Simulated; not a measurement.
# NiSbHo, PBE: a self-consistent calculation at fixed positions

Program: an electronic-structure code (development build), plane waves with its own PAW datasets. The cell matches entry 1537832 of the Crystallography Open Database, at 0.967 times its volume per atom.

## Input

Lengths are in Å, energies in eV and positions fractional. Keys for the starting density, mixing and convergence are left out.

```yaml
crystal:
  lattice:
    - [0.0, 3.1097216, 3.1097216]
    - [3.1097216, 0.0, 3.1097216]
    - [3.1097216, 3.1097216, 0.0]
  atoms:
    - { symbol: Ni, position: [0.25, 0.25, 0.25] }
    - { symbol: Sb, position: [0.0, 0.0, 0.0] }
    - { symbol: Ho, position: [0.5, 0.5, 0.5] }
kpoints:
  mp_grid: { grid: [5, 5, 5], shift: [0.0, 0.0, 0.0] }
magnetization:
  spin_polarized: true
scf:
  occupations: { method: fermi_dirac, width: 0.0236 }
hamiltonian:
  pseudopotentials: { kind: paw }
  xc: pbe
basis:
  ecutwfc: 420
```

## Result

- Free energy: -23645.8028 eV per cell, -7881.9343 eV per atom (its zero depends on the PAW datasets)
- Energy extrapolated to zero smearing: -23645.7999 eV per cell
- Valence electrons: 54
- k-points at the start of the run: 63 (the crystal's symmetry wasn't imposed)
- Spin: collinear
- Total spin moment of the cell: about 4.0 μB

Electrons near each atom are the smooth valence density's integral over a sphere (radii in Å: Ni 1.38, Sb 1.40, Ho 1.40). The spheres may overlap, only waves up to 11 Å⁻¹ are summed, and the values aren't ionic charges. The spin moments are the program's own, from other spheres that don't overlap.

| Atom | Electrons | Spin moment, μB |
|---|---|---|
| Ni 1 | 17.88 | 0.10 |
| Sb 2 | 13.28 | 0.01 |
| Ho 3 | 19.00 | 3.78 |

Long-wave Fourier components of the smooth valence density, as its integral over the cell times exp(-iG·r), in electrons:

| h k l | d, Å | Re | Im |
|---|---|---|---|
| 0 0 1 | 3.591 | -4.88 | -14.8 |
| 0 1 0 | 3.591 | -4.88 | -14.8 |
| 1 0 0 | 3.591 | -4.88 | -14.8 |
| 1 1 1 | 3.591 | -4.88 | 14.8 |
| 0 1 1 | 3.110 | 9.08 | -0.01 |
| 1 0 1 | 3.110 | 9.08 | 0.01 |
| 1 1 0 | 3.110 | 9.08 | -0.01 |
| 0 1 -1 | 2.199 | 28.1 | 0.00 |
| 1 0 -1 | 2.199 | 28.1 | 0.00 |
| 1 1 2 | 2.199 | 28.1 | 0.00 |
| 1 2 1 | 2.199 | 28.1 | 0.00 |
| 1 -1 0 | 2.199 | 28.1 | 0.00 |
| 2 1 1 | 2.199 | 28.1 | 0.00 |
| 0 1 2 | 1.875 | -3.20 | 9.83 |

This state isn't known to be the ground state. An open f shell has many self-consistent states, and a run often ends in a higher one.
